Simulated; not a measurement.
# Tm2O8Cr2, a composed functional: a self-consistent calculation at fixed positions

Program: an electronic-structure code (development build), plane waves with its own PAW datasets. The cell is a slab in vacuum. It was generated, and needn't be a real material.

## Input

Lengths are in Å, energies in eV and positions fractional. Keys for the starting density, mixing and convergence are left out.

```yaml
crystal:
  lattice:
    - [5.848988, 0.0, 0.0]
    - [-2.570262, -5.256156, 0.0]
    - [0.0, 0.0, 21.50844434]
  atoms:
    - { symbol: Tm, position: [0.987851, 0.747479, 0.43653078] }
    - { symbol: Tm, position: [0.492952, 0.758658, 0.55096622] }
    - { symbol: O, position: [0.715559, 0.141445, 0.60480638] }
    - { symbol: O, position: [0.240886, 0.171356, 0.39848283] }
    - { symbol: O, position: [0.907886, 0.977609, 0.50919692] }
    - { symbol: O, position: [0.412708, 0.965395, 0.4864488] }
    - { symbol: O, position: [0.76248, 0.338027, 0.39519362] }
    - { symbol: O, position: [0.05371, 0.524132, 0.50688364] }
    - { symbol: O, position: [0.591391, 0.516087, 0.48799179] }
    - { symbol: O, position: [0.278409, 0.377087, 0.59303351] }
    - { symbol: Cr, position: [0.023403, 0.296058, 0.5506867] }
    - { symbol: Cr, position: [0.504702, 0.256218, 0.43639263] }
kpoints:
  mp_grid: { grid: [4, 4, 1], shift: [0.5, 0.5, 0.0] }
magnetization:
  spin_polarized: false
scf:
  occupations: { method: fermi_dirac }
  lower_state_search: "off"
hamiltonian:
  pseudopotentials: { kind: paw }
  xc: { exchange: rpbe, correlation: pbe }
efield:
  axis: 3
  dipole_correction: true
basis:
  ecutwfc: 420
```

## Result

- Free energy: -37170.2312 eV per cell, -3097.5193 eV per atom (its zero depends on the PAW datasets)
- Energy extrapolated to zero smearing: -37169.7978 eV per cell
- Valence electrons: 122
- k-points at the start of the run: 8
- Spin: not polarised

Electrons near each atom are the smooth valence density's integral over a sphere (radii in Å: Tm 1.40, O 0.95, Cr 1.40). The spheres may overlap, only waves up to 11 Å⁻¹ are summed, and the values aren't ionic charges.

| Atom | Electrons |
|---|---|
| Tm 1 | 20.97 |
| Tm 2 | 21.11 |
| O 3 | 5.46 |
| O 4 | 5.71 |
| O 5 | 5.63 |
| O 6 | 5.69 |
| O 7 | 5.71 |
| O 8 | 5.87 |
| O 9 | 5.69 |
| O 10 | 5.71 |
| Cr 11 | 15.68 |
| Cr 12 | 15.99 |

Long-wave Fourier components of the smooth valence density, as its integral over the cell times exp(-iG·r), in electrons:

| h k l | d, Å | Re | Im |
|---|---|---|---|
| 0 0 1 | 21.508 | -111 | -3.27 |
| 0 0 2 | 10.754 | 83.5 | 5.09 |
| 0 0 3 | 7.170 | -46.8 | -4.58 |
| 0 0 4 | 5.377 | 11.8 | 1.80 |
| 0 1 0 | 5.256 | -3.74 | 1.39 |
| 1 0 0 | 5.254 | -1.15 | 0.67 |
| 0 1 1 | 5.106 | 2.97 | -4.13 |
| 0 1 -1 | 5.106 | 4.10 | -3.81 |
| 1 0 1 | 5.104 | 2.16 | -6.30 |
| 1 0 -1 | 5.104 | -0.05 | 5.65 |
| 1 -1 0 | 4.963 | -3.35 | -0.32 |
| 1 -1 1 | 4.836 | -25.2 | -2.48 |
| 1 -1 -1 | 4.836 | 31.0 | 1.50 |
| 0 1 2 | 4.722 | -2.18 | 10.8 |

This state isn't known to be the ground state.
